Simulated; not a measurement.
# Te4W2Mo, PBE with spin-orbit coupling: a self-consistent calculation at fixed positions

Program: an electronic-structure code (development build), plane waves with its own PAW datasets. The cell is a known structure type with other elements put in, then strained and with its atoms displaced. It was generated, and needn't be a real material.

## Input

Lengths are in Å, energies in eV and positions fractional. Keys for the starting density, mixing and convergence are left out.

```yaml
crystal:
  lattice:
    - [0.01292, -0.009902, 4.20838]
    - [4.48463, 0.023706, 0.013544]
    - [2.28398, 9.268888, -2.118489]
  atoms:
    - { symbol: Te, position: [0.933322, 0.558598, 0.881736] }
    - { symbol: Te, position: [0.026553, 0.452994, 0.111744] }
    - { symbol: Te, position: [0.380318, 0.618756, 0.752527] }
    - { symbol: Te, position: [0.634093, 0.381842, 0.24633] }
    - { symbol: W, position: [0.169871, 0.80885, 0.359973] }
    - { symbol: W, position: [0.81012, 0.19789, 0.637008] }
    - { symbol: Mo, position: [0.504051, 0.974915, 0.993855] }
kpoints:
  mp_grid: { grid: [5, 4, 2], shift: [0.0, 0.5, 0.0] }
magnetization:
  noncollinear: true
  spin_orbit: true
scf:
  occupations: { method: gaussian, width: 0.0155 }
hamiltonian:
  pseudopotentials: { kind: paw_fr }
  xc: pbe
basis:
  ecutwfc: 420
```

## Result

- Free energy: -53679.1718 eV per cell, -7668.4531 eV per atom (its zero depends on the PAW datasets)
- Energy extrapolated to zero smearing: -53679.1707 eV per cell
- Valence electrons: 106
- k-points at the start of the run: 20
- Spin: spinor wavefunctions, with every site's spin moment under 0.01 μB

Electrons near each atom are the smooth valence density's integral over a sphere (radii in Å: Te 1.40, W 1.40, Mo 1.40). The spheres may overlap, only waves up to 11 Å⁻¹ are summed, and the values aren't ionic charges.

| Atom | Electrons |
|---|---|
| Te 1 | 15.03 |
| Te 2 | 15.03 |
| Te 3 | 14.43 |
| Te 4 | 14.43 |
| W 5 | 11.85 |
| W 6 | 11.86 |
| Mo 7 | 12.37 |

Long-wave Fourier components of the smooth valence density, as its integral over the cell times exp(-iG·r), in electrons:

| h k l | d, Å | Re | Im |
|---|---|---|---|
| 0 0 1 | 9.252 | 19.3 | 0.80 |
| 0 0 2 | 4.626 | -14.5 | 0.70 |
| 0 1 1 | 4.369 | -18.7 | 2.25 |
| 0 1 0 | 4.348 | -23.3 | 2.36 |
| 1 0 -1 | 4.108 | 2.15 | 4.15 |
| 1 0 0 | 4.099 | 4.09 | 4.33 |
| 0 1 2 | 3.645 | -2.59 | 2.24 |
| 0 1 -1 | 3.609 | -3.64 | 2.11 |
| 1 0 -2 | 3.484 | -2.52 | 0.18 |
| 1 0 1 | 3.469 | 0.55 | -0.31 |
| 0 0 3 | 3.084 | 8.91 | 0.63 |
| 1 1 0 | 3.078 | 6.96 | -3.02 |
| 1 -1 -1 | 3.059 | 7.23 | -0.72 |
| 1 1 1 | 2.924 | -29.9 | -3.23 |

This state isn't known to be the ground state.
